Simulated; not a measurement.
# O7Si2Mg2, a composed functional: a self-consistent calculation at fixed positions

Program: an electronic-structure code (development build), plane waves with its own PAW datasets. The cell is a known structure type with other elements put in, then strained and with its atoms displaced. It was generated, and needn't be a real material.

## Input

Lengths are in Å, energies in eV and positions fractional. Keys for the starting density, mixing and convergence are left out.

```yaml
crystal:
  lattice:
    - [3.130896, 4.041188, -0.00939]
    - [3.284064, -4.159733, -0.131193]
    - [1.211476, -0.086741, -4.419416]
  atoms:
    - { symbol: O, position: [0.405524, 0.078435, 0.287654] }
    - { symbol: O, position: [0.941499, 0.625752, 0.688501] }
    - { symbol: O, position: [0.610927, 0.936651, 0.679271] }
    - { symbol: O, position: [0.036103, 0.377126, 0.270218] }
    - { symbol: Si, position: [0.225764, 0.221307, 0.097833] }
    - { symbol: Si, position: [0.779747, 0.775226, 0.882927] }
    - { symbol: O, position: [0.415597, 0.430864, 0.755596] }
    - { symbol: O, position: [0.623616, 0.608867, 0.241029] }
    - { symbol: O, position: [0.011041, 0.998844, 0.003594] }
    - { symbol: Mg, position: [0.277751, 0.71613, 0.466525] }
    - { symbol: Mg, position: [0.676149, 0.287058, 0.495657] }
kpoints:
  mp_grid: { grid: [4, 4, 4], shift: [0.5, 0.5, 0.0] }
magnetization:
  spin_polarized: false
scf:
  occupations: { method: fermi_dirac }
  lower_state_search: "off"
hamiltonian:
  pseudopotentials: { kind: paw }
  xc: { exchange: r2scan, correlation: pbe }
basis:
  ecutwfc: 500
```

## Result

- Free energy: -9118.7540 eV per cell, -828.9776 eV per atom (its zero depends on the PAW datasets)
- Energy extrapolated to zero smearing: -9118.6042 eV per cell
- Valence electrons: 70
- k-points at the start of the run: 32
- Spin: not polarised

Electrons near each atom are the smooth valence density's integral over a sphere (radii in Å: O 0.95, Si 1.40, Mg 1.40). The spheres may overlap, only waves up to 11 Å⁻¹ are summed, and the values aren't ionic charges.

| Atom | Electrons |
|---|---|
| O 1 | 5.96 |
| O 2 | 5.92 |
| O 3 | 5.88 |
| O 4 | 5.84 |
| Si 5 | 7.34 |
| Si 6 | 7.03 |
| O 7 | 5.76 |
| O 8 | 5.78 |
| O 9 | 5.96 |
| Mg 10 | 10.18 |
| Mg 11 | 10.42 |

Long-wave Fourier components of the smooth valence density, as its integral over the cell times exp(-iG·r), in electrons:

| h k l | d, Å | Re | Im |
|---|---|---|---|
| 0 1 0 | 4.984 | -4.58 | 0.80 |
| 1 0 0 | 4.853 | -5.92 | 1.13 |
| 0 0 1 | 4.391 | -13.6 | -2.61 |
| 1 -1 0 | 4.097 | -4.30 | -3.00 |
| 0 1 1 | 3.795 | 0.96 | -1.31 |
| 1 0 1 | 3.656 | 4.45 | -1.45 |
| 1 1 0 | 3.074 | 2.75 | 1.26 |
| 1 -1 -1 | 3.039 | 21.1 | -0.57 |
| 1 0 -1 | 2.964 | 13.5 | -0.67 |
| 1 -1 1 | 2.954 | 20.0 | 4.24 |
| 0 1 -1 | 2.951 | 11.3 | -0.67 |
| 1 1 1 | 2.942 | -19.6 | -2.49 |
| 1 -2 0 | 2.522 | 3.55 | 0.05 |
| 0 2 0 | 2.492 | -0.39 | -1.11 |

This state isn't known to be the ground state.
